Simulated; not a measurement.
# Ni4S6, PBE: a self-consistent calculation at fixed positions

Program: an electronic-structure code (development build), plane waves with its own PAW datasets. The cell is a known structure type with other elements put in, at an estimated volume. It was generated, and needn't be a real material.

## Input

Lengths are in Å, energies in eV and positions fractional. Keys for the starting density, mixing and convergence are left out.

```yaml
crystal:
  lattice:
    - [1.76575, 3.058369, 0.0]
    - [-1.76575, 3.058369, 0.0]
    - [0.0, 0.0, 15.575144]
  atoms:
    - { symbol: Ni, position: [0.3333, 0.3334, 0.13985] }
    - { symbol: Ni, position: [0.6666, 0.6667, 0.63985] }
    - { symbol: Ni, position: [0.3333, 0.3334, 0.36015] }
    - { symbol: Ni, position: [0.6667, 0.6667, 0.86015] }
    - { symbol: S, position: [0.3333, 0.3334, 0.9722] }
    - { symbol: S, position: [0.6666, 0.6667, 0.4722] }
    - { symbol: S, position: [0.3333, 0.3334, 0.5278] }
    - { symbol: S, position: [0.6667, 0.6667, 0.0278] }
    - { symbol: S, position: [0.3333, 0.3334, 0.75] }
    - { symbol: S, position: [0.6666, 0.6667, 0.25] }
kpoints:
  mp_grid: { grid: [6, 6, 2], shift: [0.0, 0.0, 0.0] }
magnetization:
  spin_polarized: false
scf:
  occupations: { method: methfessel_paxton, width: 0.0501 }
  lower_state_search: "off"
hamiltonian:
  pseudopotentials: { kind: paw }
  xc: pbe
basis:
  ecutwfc: 420
```

## Result

- Free energy: -28762.9320 eV per cell, -2876.2932 eV per atom (its zero depends on the PAW datasets)
- Energy extrapolated to zero smearing: -28762.9316 eV per cell
- Valence electrons: 108
- k-points at the start of the run: 40
- Spin: not polarised

Electrons near each atom are the smooth valence density's integral over a sphere (radii in Å: Ni 1.38, S 1.32). The spheres may overlap, only waves up to 11 Å⁻¹ are summed, and the values aren't ionic charges.

| Atom | Electrons |
|---|---|
| Ni 1 | 17.16 |
| Ni 2 | 17.16 |
| Ni 3 | 17.16 |
| Ni 4 | 17.16 |
| S 5 | 5.53 |
| S 6 | 5.53 |
| S 7 | 5.53 |
| S 8 | 5.53 |
| S 9 | 5.07 |
| S 10 | 5.07 |

Long-wave Fourier components of the smooth valence density, as its integral over the cell times exp(-iG·r), in electrons:

| h k l | d, Å | Re | Im |
|---|---|---|---|
| 0 0 2 | 7.788 | -3.69 | 0.00 |
| 0 0 4 | 3.894 | -37.8 | 0.00 |
| 1 1 0 | 3.058 | -35.2 | 0.01 |
| 0 1 0 | 3.058 | -35.2 | 0.01 |
| 1 0 0 | 3.058 | -35.2 | -0.01 |
| 1 1 1 | 3.001 | 30.2 | 0.00 |
| 1 1 -1 | 3.001 | -30.2 | 0.01 |
| 0 1 1 | 3.001 | -30.2 | 0.01 |
| 0 1 -1 | 3.001 | 30.2 | -0.01 |
| 1 0 1 | 3.001 | -30.2 | 0.00 |
| 1 0 -1 | 3.001 | 30.2 | 0.01 |
| 1 1 2 | 2.847 | 2.85 | -0.01 |
| 1 1 -2 | 2.847 | 2.86 | 0.01 |
| 0 1 2 | 2.847 | 2.86 | 0.00 |

This state isn't known to be the ground state.
